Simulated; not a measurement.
# HoP, r2SCAN: a self-consistent calculation at fixed positions

Program: an electronic-structure code (development build), plane waves with its own PAW datasets. The cell is a known structure type with other elements put in, at an estimated volume. It was generated, and needn't be a real material.

## Input

Lengths are in Å, energies in eV and positions fractional. Keys for the starting density, mixing and convergence are left out.

```yaml
crystal:
  lattice:
    - [0.0, 2.841264, 2.841264]
    - [2.841264, 0.0, 2.841264]
    - [2.841264, 2.841264, 0.0]
  atoms:
    - { symbol: Ho, position: [0.5, 0.5, 0.5] }
    - { symbol: P, position: [0.0, 0.0, 0.0] }
kpoints:
  mp_grid: { grid: [6, 6, 6], shift: [0.0, 0.0, 0.0] }
magnetization:
  spin_polarized: false
scf:
  occupations: { method: methfessel_paxton, width: 0.1792 }
hamiltonian:
  pseudopotentials: { kind: paw }
  xc: r2scan
basis:
  ecutwfc: 500
```

## Result

- Free energy: -12090.0872 eV per cell, -6045.0436 eV per atom (its zero depends on the PAW datasets)
- Energy extrapolated to zero smearing: -12090.0627 eV per cell
- Valence electrons: 26
- k-points at the start of the run: 112 (the crystal's symmetry wasn't imposed)
- Spin: not polarised

Electrons near each atom are the smooth valence density's integral over a sphere (radii in Å: Ho 1.40, P 1.39). The spheres may overlap, only waves up to 11 Å⁻¹ are summed, and the values aren't ionic charges.

| Atom | Electrons |
|---|---|
| Ho 1 | 18.84 |
| P 2 | 4.61 |

Long-wave Fourier components of the smooth valence density, as its integral over the cell times exp(-iG·r), in electrons:

| h k l | d, Å | Re | Im |
|---|---|---|---|
| 0 0 1 | 3.281 | -12.1 | 0.00 |
| 0 1 0 | 3.281 | -12.1 | 0.00 |
| 1 0 0 | 3.281 | -12.1 | 0.00 |
| 1 1 1 | 3.281 | -12.1 | 0.00 |
| 0 1 1 | 2.841 | 14.6 | 0.00 |
| 1 0 1 | 2.841 | 14.6 | 0.00 |
| 1 1 0 | 2.841 | 14.6 | 0.00 |
| 0 1 -1 | 2.009 | 9.68 | 0.00 |
| 1 0 -1 | 2.009 | 9.68 | 0.00 |
| 1 1 2 | 2.009 | 9.68 | 0.00 |
| 1 2 1 | 2.009 | 9.68 | 0.00 |
| 1 -1 0 | 2.009 | 9.68 | 0.00 |
| 2 1 1 | 2.009 | 9.68 | 0.00 |
| 0 1 2 | 1.713 | -7.67 | 0.00 |

This state isn't known to be the ground state.
